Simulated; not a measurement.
# Lu2Bi4O8Br2Ag, r2SCAN: a self-consistent calculation at fixed positions

Program: an electronic-structure code (development build), plane waves with its own PAW datasets. The cell is a crystal's, with a point defect. It was generated, and needn't be a real material.

## Input

Lengths are in Å, energies in eV and positions fractional. Keys for the starting density, mixing and convergence are left out.

```yaml
crystal:
  lattice:
    - [7.974703, -0.067962, 0.007497]
    - [-0.033981, 3.969346, 0.022229]
    - [3.996252, 0.018802, 9.480457]
  atoms:
    - { symbol: Lu, position: [0.005158, 0.008667, 0.999196] }
    - { symbol: Lu, position: [0.50044, 0.992538, 0.002151] }
    - { symbol: Bi, position: [0.390533, 0.504553, 0.728212] }
    - { symbol: Bi, position: [0.893022, 0.500022, 0.728114] }
    - { symbol: Bi, position: [0.118748, 0.499661, 0.269365] }
    - { symbol: Bi, position: [0.618791, 0.493708, 0.272594] }
    - { symbol: O, position: [0.323079, 0.002046, 0.855518] }
    - { symbol: O, position: [0.826491, 0.999259, 0.854557] }
    - { symbol: O, position: [0.072079, 0.502981, 0.855186] }
    - { symbol: O, position: [0.576984, 0.51393, 0.85089] }
    - { symbol: O, position: [0.18034, 0.993464, 0.14046] }
    - { symbol: O, position: [0.677924, 0.9909, 0.1421] }
    - { symbol: O, position: [0.423513, 0.489281, 0.145776] }
    - { symbol: O, position: [0.93252, 0.495129, 0.149783] }
    - { symbol: Br, position: [0.251124, 0.00432, 0.499366] }
    - { symbol: Br, position: [0.753202, 0.012892, 0.495188] }
    - { symbol: Ag, position: [0.3167, 0.555009, 0.396037] }
kpoints:
  mp_grid: { grid: [3, 5, 2], shift: [0.5, 0.5, 0.0] }
magnetization:
  spin_polarized: false
scf:
  occupations: { method: fermi_dirac }
  lower_state_search: "off"
hamiltonian:
  pseudopotentials: { kind: paw }
  xc: r2scan
basis:
  ecutwfc: 500
```

## Result

- Free energy: -96874.4115 eV per cell, -5698.4948 eV per atom (its zero depends on the PAW datasets)
- Energy extrapolated to zero smearing: -96874.3596 eV per cell
- Valence electrons: 191
- k-points at the start of the run: 16
- Spin: not polarised

Electrons near each atom are the smooth valence density's integral over a sphere (radii in Å: Lu 1.40, Bi 1.40, O 0.95, Br 1.40, Ag 1.40). The spheres may overlap, only waves up to 11 Å⁻¹ are summed, and the values aren't ionic charges.

| Atom | Electrons |
|---|---|
| Lu 1 | 22.73 |
| Lu 2 | 22.73 |
| Bi 3 | 12.61 |
| Bi 4 | 12.62 |
| Bi 5 | 12.82 |
| Bi 6 | 12.89 |
| O 7 | 5.66 |
| O 8 | 5.65 |
| O 9 | 5.66 |
| O 10 | 5.65 |
| O 11 | 5.66 |
| O 12 | 5.65 |
| O 13 | 5.69 |
| O 14 | 5.65 |
| Br 15 | 6.81 |
| Br 16 | 6.07 |
| Ag 17 | 19.18 |

Long-wave Fourier components of the smooth valence density, as its integral over the cell times exp(-iG·r), in electrons:

| h k l | d, Å | Re | Im |
|---|---|---|---|
| 0 0 1 | 9.476 | 41.7 | -11.3 |
| 1 0 1 | 7.355 | -3.84 | 16.3 |
| 1 0 0 | 7.345 | -6.67 | -16.9 |
| 1 0 2 | 4.957 | 11.3 | -10.1 |
| 1 0 -1 | 4.947 | 14.4 | 6.05 |
| 0 0 2 | 4.738 | 2.10 | 15.0 |
| 2 0 1 | 3.987 | 22.6 | -1.98 |
| 0 1 0 | 3.969 | -5.89 | 4.79 |
| 2 0 2 | 3.678 | 21.5 | -8.62 |
| 0 1 1 | 3.675 | 48.5 | 4.89 |
| 2 0 0 | 3.672 | 26.2 | 9.22 |
| 0 1 -1 | 3.646 | 44.6 | -11.3 |
| 1 -1 0 | 3.521 | 0.63 | 15.6 |
| 1 -1 1 | 3.510 | 7.47 | -9.40 |

This state isn't known to be the ground state.
